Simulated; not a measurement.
# N8C4Si2, r2SCAN: a self-consistent calculation at fixed positions

Program: an electronic-structure code (development build), plane waves with its own PAW datasets. The cell matches entry 1526364 of the Crystallography Open Database, at 0.970 times its volume per atom.

## Input

Lengths are in Å, energies in eV and positions fractional. Keys for the starting density, mixing and convergence are left out.

```yaml
crystal:
  lattice:
    - [6.12587619, 0.0, 0.0]
    - [0.0, 6.12587619, 0.0]
    - [0.0, 0.0, 6.12587619]
  atoms:
    - { symbol: "N", position: [0.103, 0.103, 0.103] }
    - { symbol: "N", position: [0.897, 0.603, 0.603] }
    - { symbol: "N", position: [0.397, 0.397, 0.103] }
    - { symbol: "N", position: [0.603, 0.897, 0.603] }
    - { symbol: "N", position: [0.103, 0.397, 0.397] }
    - { symbol: "N", position: [0.897, 0.897, 0.897] }
    - { symbol: "N", position: [0.397, 0.103, 0.397] }
    - { symbol: "N", position: [0.603, 0.603, 0.897] }
    - { symbol: C, position: [0.0, 0.0, 0.0] }
    - { symbol: C, position: [0.0, 0.5, 0.5] }
    - { symbol: C, position: [0.5, 0.5, 0.0] }
    - { symbol: C, position: [0.5, 0.0, 0.5] }
    - { symbol: Si, position: [0.25, 0.25, 0.25] }
    - { symbol: Si, position: [0.75, 0.75, 0.75] }
kpoints:
  mp_grid: { grid: [3, 3, 3], shift: [0.0, 0.0, 0.0] }
magnetization:
  spin_polarized: false
scf:
  occupations: { method: gaussian, width: 0.2457 }
  lower_state_search: "off"
hamiltonian:
  pseudopotentials: { kind: paw }
  xc: r2scan
basis:
  ecutwfc: 500
```

## Result

- Free energy: -5357.8262 eV per cell, -382.7019 eV per atom (its zero depends on the PAW datasets)
- Energy extrapolated to zero smearing: -5357.8262 eV per cell
- Valence electrons: 64
- k-points at the start of the run: 4
- Spin: not polarised

Electrons near each atom are the smooth valence density's integral over a sphere (radii in Å: N 1.02, C 1.06, Si 1.40). The spheres may overlap, only waves up to 11 Å⁻¹ are summed, and the values aren't ionic charges.

| Atom | Electrons |
|---|---|
| N 1 | 5.97 |
| N 2 | 5.97 |
| N 3 | 5.97 |
| N 4 | 5.97 |
| N 5 | 5.97 |
| N 6 | 5.97 |
| N 7 | 5.97 |
| N 8 | 5.97 |
| C 9 | 6.27 |
| C 10 | 6.27 |
| C 11 | 6.27 |
| C 12 | 6.27 |
| Si 13 | 7.83 |
| Si 14 | 7.83 |

Long-wave Fourier components of the smooth valence density, as its integral over the cell times exp(-iG·r), in electrons:

| h k l | d, Å | Re | Im |
|---|---|---|---|
| 0 1 1 | 4.332 | -16.4 | 0.00 |
| 0 1 -1 | 4.332 | 16.4 | 0.00 |
| 1 0 1 | 4.332 | -16.4 | 0.00 |
| 1 0 -1 | 4.332 | 16.4 | 0.00 |
| 1 1 0 | 4.332 | -16.4 | 0.00 |
| 1 -1 0 | 4.332 | 16.4 | 0.00 |
| 1 1 1 | 3.537 | 25.9 | 0.00 |
| 1 1 -1 | 3.537 | 25.9 | 0.00 |
| 1 -1 1 | 3.537 | 25.9 | 0.00 |
| 1 -1 -1 | 3.537 | 25.9 | 0.00 |
| 0 0 2 | 3.063 | 14.5 | 0.00 |
| 0 2 0 | 3.063 | 14.5 | 0.00 |
| 2 0 0 | 3.063 | 14.5 | 0.00 |
| 1 1 2 | 2.501 | -1.43 | 0.00 |

This state isn't known to be the ground state.
